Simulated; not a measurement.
# Zr2Zn4, a composed functional: a self-consistent calculation at fixed positions

Program: an electronic-structure code (development build), plane waves with its own PAW datasets. The cell matches entry 1540924 of the Crystallography Open Database, at 0.993 times its volume per atom.

## Input

Lengths are in Å, energies in eV and positions fractional. Keys for the starting density, mixing and convergence are left out.

```yaml
crystal:
  lattice:
    - [0.0, 3.69020156, 3.69020156]
    - [3.69020156, 0.0, 3.69020156]
    - [3.69020156, 3.69020156, 0.0]
  atoms:
    - { symbol: Zr, position: [0.0, 0.0, 0.0] }
    - { symbol: Zr, position: [0.25, 0.25, 0.25] }
    - { symbol: Zn, position: [0.625, 0.625, 0.625] }
    - { symbol: Zn, position: [0.125, 0.625, 0.625] }
    - { symbol: Zn, position: [0.625, 0.625, 0.125] }
    - { symbol: Zn, position: [0.625, 0.125, 0.625] }
kpoints:
  mp_grid: { grid: [4, 4, 4], shift: [0.0, 0.0, 0.0] }
magnetization:
  spin_polarized: false
scf:
  occupations: { method: fermi_dirac }
  lower_state_search: "off"
hamiltonian:
  pseudopotentials: { kind: paw }
  xc: { exchange: pbe, correlation: vwn5 }
basis:
  ecutwfc: 420
```

## Result

- Free energy: -21869.1745 eV per cell, -3644.8624 eV per atom (its zero depends on the PAW datasets)
- Energy extrapolated to zero smearing: -21869.0616 eV per cell
- Valence electrons: 72
- k-points at the start of the run: 8
- Spin: not polarised

Electrons near each atom are the smooth valence density's integral over a sphere (radii in Å: Zr 1.40, Zn 1.40). The spheres may overlap, only waves up to 11 Å⁻¹ are summed, and the values aren't ionic charges.

| Atom | Electrons |
|---|---|
| Zr 1 | 10.06 |
| Zr 2 | 10.06 |
| Zn 3 | 11.51 |
| Zn 4 | 11.51 |
| Zn 5 | 11.51 |
| Zn 6 | 11.51 |

Long-wave Fourier components of the smooth valence density, as its integral over the cell times exp(-iG·r), in electrons:

| h k l | d, Å | Re | Im |
|---|---|---|---|
| 0 1 0 | 4.261 | -5.79 | 5.79 |
| 1 0 0 | 4.261 | -5.79 | 5.79 |
| 0 0 1 | 4.261 | -5.79 | 5.79 |
| 1 1 1 | 4.261 | -5.79 | -5.79 |
| 1 -1 0 | 2.609 | 9.79 | 0.00 |
| 0 1 -1 | 2.609 | 9.79 | 0.00 |
| 1 0 -1 | 2.609 | 9.79 | 0.00 |
| 1 1 2 | 2.609 | 9.79 | 0.00 |
| 1 2 1 | 2.609 | 9.79 | 0.00 |
| 2 1 1 | 2.609 | 9.79 | 0.00 |
| 0 2 1 | 2.225 | 13.7 | 13.7 |
| 2 0 1 | 2.225 | 13.7 | 13.7 |
| 0 1 2 | 2.225 | 13.7 | 13.7 |
| 1 0 2 | 2.225 | 13.7 | 13.7 |

This state isn't known to be the ground state.
